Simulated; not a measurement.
# O6La2V2, r2SCAN: a self-consistent calculation at fixed positions

Program: an electronic-structure code (development build), plane waves with its own PAW datasets. The cell matches entry 4124856 of the Crystallography Open Database, at 0.988 times its volume per atom.

## Input

Lengths are in Å, energies in eV and positions fractional. Keys for the starting density, mixing and convergence are left out.

```yaml
crystal:
  lattice:
    - [7.78737037, 0.0, 0.0]
    - [0.0, 3.89368519, 0.0]
    - [0.0, 0.0, 3.89368519]
  atoms:
    - { symbol: O, position: [0.25, 0.5, 0.0] }
    - { symbol: O, position: [0.75, 0.5, 0.0] }
    - { symbol: O, position: [0.0, 0.5, 0.5] }
    - { symbol: O, position: [0.5, 0.5, 0.5] }
    - { symbol: O, position: [0.25, 0.0, 0.5] }
    - { symbol: O, position: [0.75, 0.0, 0.5] }
    - { symbol: La, position: [0.0, 0.0, 0.0] }
    - { symbol: La, position: [0.5, 0.0, 0.0] }
    - { symbol: V, position: [0.25, 0.5, 0.5] }
    - { symbol: V, position: [0.75, 0.5, 0.5] }
kpoints:
  mp_grid: { grid: [3, 5, 5], shift: [0.5, 0.5, 0.5] }
magnetization:
  spin_polarized: true
scf:
  occupations: { method: methfessel_paxton, width: 0.2439 }
hamiltonian:
  pseudopotentials: { kind: paw }
  xc: r2scan
basis:
  ecutwfc: 500
```

## Result

- Free energy: -21791.7236 eV per cell, -2179.1724 eV per atom (its zero depends on the PAW datasets)
- Energy extrapolated to zero smearing: -21791.7227 eV per cell
- Valence electrons: 84
- k-points at the start of the run: 38 (the crystal's symmetry wasn't imposed)
- Spin: collinear
- Total spin moment of the cell: about 0.0 μB

Electrons near each atom are the smooth valence density's integral over a sphere (radii in Å: O 0.95, La 1.40, V 1.40). The spheres may overlap, only waves up to 11 Å⁻¹ are summed, and the values aren't ionic charges. The spin moments are the program's own, from other spheres that don't overlap.

| Atom | Electrons | Spin moment, μB |
|---|---|---|
| O 1 | 5.78 | 0.01 |
| O 2 | 5.78 | -0.01 |
| O 3 | 5.79 | 0.00 |
| O 4 | 5.79 | 0.00 |
| O 5 | 5.78 | 0.01 |
| O 6 | 5.78 | -0.01 |
| La 7 | 8.08 | 0.00 |
| La 8 | 8.08 | 0.00 |
| V 9 | 13.40 | -1.35 |
| V 10 | 13.40 | 1.35 |

Long-wave Fourier components of the smooth valence density, as the integral over the cell of the density times exp(-iG·r), in electrons:

| h k l | d, Å | Re | Im |
|---|---|---|---|
| 0 0 1 | 3.894 | -18.3 | 0.00 |
| 0 1 0 | 3.894 | -18.3 | 0.00 |
| 2 0 0 | 3.894 | -18.2 | 0.00 |
| 0 1 1 | 2.753 | 13.8 | 0.00 |
| 0 1 -1 | 2.753 | 13.8 | 0.00 |
| 2 0 1 | 2.753 | 13.8 | 0.00 |
| 2 0 -1 | 2.753 | 13.8 | 0.00 |
| 2 1 0 | 2.753 | 13.8 | 0.00 |
| 2 -1 0 | 2.753 | 13.8 | 0.00 |
| 2 1 1 | 2.248 | 12.5 | 0.00 |
| 2 1 -1 | 2.248 | 12.5 | 0.00 |
| 2 -1 1 | 2.248 | 12.5 | 0.00 |
| 2 -1 -1 | 2.248 | 12.5 | 0.00 |
| 0 0 2 | 1.947 | 31.1 | 0.00 |

This state isn't known to be the ground state.
